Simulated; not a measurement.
# NaO2Cu, HSE06: a self-consistent calculation at fixed positions

Program: an electronic-structure code (development build), plane waves with its own PAW datasets. The cell is a known structure type with other elements put in, at an estimated volume. It was generated, and needn't be a real material.

## Input

Lengths are in Å, energies in eV and positions fractional. Keys for the starting density, mixing and convergence are left out.

```yaml
crystal:
  lattice:
    - [3.094371, 0.0, 0.0]
    - [-1.547185, 2.679807, 0.0]
    - [0.0, -1.786534, 5.171269]
  atoms:
    - { symbol: Na, position: [0.0, 0.0, 0.0] }
    - { symbol: O, position: [0.234, 0.468, 0.702] }
    - { symbol: O, position: [0.766, 0.532, 0.298] }
    - { symbol: Cu, position: [0.5, 0.0, 0.5], spin: 1.0 }
kpoints:
  mp_grid: { grid: [7, 7, 4], shift: [0, 0, 0] }
magnetization:
  spin_polarized: true
scf:
  occupations: { method: fermi_dirac }
hamiltonian:
  pseudopotentials: { kind: paw }
  xc: hse06
basis:
  ecutwfc: 420
```

## Result

- Free energy: -9243.4528 eV per cell, -2310.8632 eV per atom (its zero depends on the PAW datasets)
- Energy extrapolated to zero smearing: -9243.4528 eV per cell
- Valence electrons: 40
- k-points at the start of the run: 60
- Spin: collinear
- Total spin moment of the cell: about 2.0 μB

Electrons near each atom are the smooth valence density's integral over a sphere (radii in Å: Na 1.40, O 0.95, Cu 1.40). The spheres may overlap, only waves up to 11 Å⁻¹ are summed, and the values aren't ionic charges. The spin moments are the program's own, from other spheres that don't overlap.

| Atom | Electrons | Spin moment, μB |
|---|---|---|
| Na 1 | 8.57 | 0.01 |
| O 2 | 5.64 | 0.50 |
| O 3 | 5.64 | 0.50 |
| Cu 4 | 18.77 | 1.02 |

Long-wave Fourier components of the smooth valence density, as its integral over the cell times exp(-iG·r), in electrons:

| h k l | d, Å | Re | Im |
|---|---|---|---|
| 0 0 1 | 5.171 | -12.4 | 0.00 |
| 1 0 0 | 2.641 | -6.36 | 0.00 |
| 1 -1 0 | 2.641 | -6.36 | 0.00 |
| 0 1 -1 | 2.641 | -6.36 | 0.00 |
| 0 0 2 | 2.586 | 12.9 | 0.00 |
| 1 0 -1 | 2.533 | 11.6 | 0.00 |
| 1 -1 1 | 2.533 | 11.6 | 0.00 |
| 0 1 0 | 2.533 | 11.6 | 0.00 |
| 1 0 1 | 2.205 | 24.1 | 0.00 |
| 1 -1 -1 | 2.205 | 24.1 | 0.00 |
| 0 1 -2 | 2.205 | 24.1 | 0.00 |
| 1 -1 2 | 2.028 | -3.15 | 0.00 |
| 1 0 -2 | 2.028 | -3.15 | 0.00 |
| 0 1 1 | 2.028 | -3.15 | 0.00 |

This state isn't known to be the ground state.
